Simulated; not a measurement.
# Fe2B2O6, a composed functional: a self-consistent calculation at fixed positions

Program: an electronic-structure code (development build), plane waves with its own PAW datasets. The cell is a known structure type with other elements put in, at an estimated volume. It was generated, and needn't be a real material.

## Input

Lengths are in Å, energies in eV and positions fractional. Keys for the starting density, mixing and convergence are left out.

```yaml
crystal:
  lattice:
    - [0.0, 5.09186557, 0.0]
    - [4.68566888, -2.54593278, 0.0]
    - [0.0, 0.0, -2.31913177]
  atoms:
    - { symbol: Fe, position: [0.5, 0.5, 0.0] }
    - { symbol: Fe, position: [0.0, 0.5, 0.0] }
    - { symbol: B, position: [0.0, 0.0, 0.0] }
    - { symbol: B, position: [0.5, 0.0, 0.5] }
    - { symbol: O, position: [0.702, 0.0, 0.0] }
    - { symbol: O, position: [0.298, 0.0, 0.0] }
    - { symbol: O, position: [0.336, 0.672, 0.5] }
    - { symbol: O, position: [0.664, 0.328, 0.5] }
    - { symbol: O, position: [0.115, 0.23, 0.5] }
    - { symbol: O, position: [0.885, 0.77, 0.5] }
kpoints:
  mp_grid: { grid: [4, 4, 8], shift: [0.0, 0.0, 0.5] }
magnetization:
  spin_polarized: false
scf:
  occupations: { method: cold, width: 0.0204 }
  lower_state_search: "off"
hamiltonian:
  pseudopotentials: { kind: paw }
  xc: { exchange: r2scan, correlation: pbesol }
basis:
  ecutwfc: 500
```

## Result

- Free energy: -12702.1331 eV per cell, -1270.2133 eV per atom (its zero depends on the PAW datasets)
- Energy extrapolated to zero smearing: -12702.1330 eV per cell
- Valence electrons: 74
- k-points at the start of the run: 28
- Spin: not polarised

Electrons near each atom are the smooth valence density's integral over a sphere (radii in Å: Fe 1.40, B 1.15, O 0.95). The spheres may overlap, only waves up to 11 Å⁻¹ are summed, and the values aren't ionic charges.

| Atom | Electrons |
|---|---|
| Fe 1 | 17.24 |
| Fe 2 | 17.24 |
| B 3 | 5.23 |
| B 4 | 5.44 |
| O 5 | 6.21 |
| O 6 | 6.21 |
| O 7 | 6.07 |
| O 8 | 6.07 |
| O 9 | 6.04 |
| O 10 | 6.04 |

Long-wave Fourier components of the smooth valence density, as its integral over the cell times exp(-iG·r), in electrons:

| h k l | d, Å | Re | Im |
|---|---|---|---|
| 0 1 0 | 4.686 | -16.2 | 0.00 |
| 1 -1 0 | 4.474 | -0.66 | 0.00 |
| 1 0 0 | 4.474 | -0.66 | 0.00 |
| 1 1 0 | 2.663 | 1.03 | 0.00 |
| 1 -2 0 | 2.663 | 1.03 | 0.00 |
| 2 -1 0 | 2.546 | -9.64 | 0.00 |
| 0 2 0 | 2.343 | 17.1 | 0.00 |
| 0 0 1 | 2.319 | 12.0 | 0.00 |
| 2 -2 0 | 2.237 | 11.7 | 0.00 |
| 2 0 0 | 2.237 | 11.7 | 0.00 |
| 0 1 1 | 2.079 | -8.66 | 0.00 |
| 0 1 -1 | 2.079 | -8.66 | 0.00 |
| 1 0 1 | 2.059 | -2.44 | 0.00 |
| 1 0 -1 | 2.059 | -2.44 | 0.00 |

This state isn't known to be the ground state.
